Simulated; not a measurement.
# V2, r2SCAN: a self-consistent calculation at fixed positions

Program: an electronic-structure code (development build), plane waves with its own PAW datasets. The cell is a crystal's, with a point defect. It was generated, and needn't be a real material.

## Input

Lengths are in Å, energies in eV and positions fractional. Keys for the starting density, mixing and convergence are left out.

```yaml
crystal:
  lattice:
    - [2.195039, 1.480205, -0.014895]
    - [2.199916, -1.487456, 0.003483]
    - [0.432595, 0.0265, -4.504918]
  atoms:
    - { symbol: V, position: [0.011422, 0.003929, 0.014929] }
    - { symbol: V, position: [0.523197, 0.508517, 0.480007] }
kpoints:
  mp_grid: { grid: [7, 7, 4], shift: [0.5, 0.0, 0.5] }
magnetization:
  spin_polarized: false
scf:
  occupations: { method: fermi_dirac }
  lower_state_search: "off"
hamiltonian:
  pseudopotentials: { kind: paw }
  xc: r2scan
basis:
  ecutwfc: 500
```

## Result

- Free energy: -5833.9246 eV per cell, -2916.9623 eV per atom (its zero depends on the PAW datasets)
- Energy extrapolated to zero smearing: -5833.8676 eV per cell
- Valence electrons: 26
- k-points at the start of the run: 98
- Spin: not polarised

Electrons near each atom are the smooth valence density's integral over a sphere (radii in Å: V 1.40). The spheres may overlap, only waves up to 11 Å⁻¹ are summed, and the values aren't ionic charges.

| Atom | Electrons |
|---|---|
| V 1 | 12.29 |
| V 2 | 12.29 |

Long-wave Fourier components of the smooth valence density, as its integral over the cell times exp(-iG·r), in electrons:

| h k l | d, Å | Re | Im |
|---|---|---|---|
| 0 0 1 | 4.503 | 0.04 | -2.32 |
| 0 1 0 | 2.461 | 0.01 | 0.21 |
| 1 0 0 | 2.450 | 0.06 | 0.52 |
| 0 0 2 | 2.252 | 12.5 | 0.40 |
| 1 0 1 | 2.214 | 12.5 | -1.17 |
| 0 1 1 | 2.202 | 12.5 | -0.29 |
| 1 1 0 | 2.187 | 12.3 | -1.83 |
| 0 1 -1 | 2.120 | 11.9 | -0.66 |
| 1 0 -1 | 2.096 | 11.7 | -1.46 |
| 1 1 1 | 2.048 | -0.09 | -0.68 |
| 1 1 -1 | 1.895 | 0.28 | 1.67 |
| 1 0 2 | 1.715 | -0.13 | -1.67 |
| 0 1 2 | 1.700 | -0.01 | -1.85 |
| 1 1 2 | 1.652 | 8.58 | -1.00 |

This state isn't known to be the ground state.
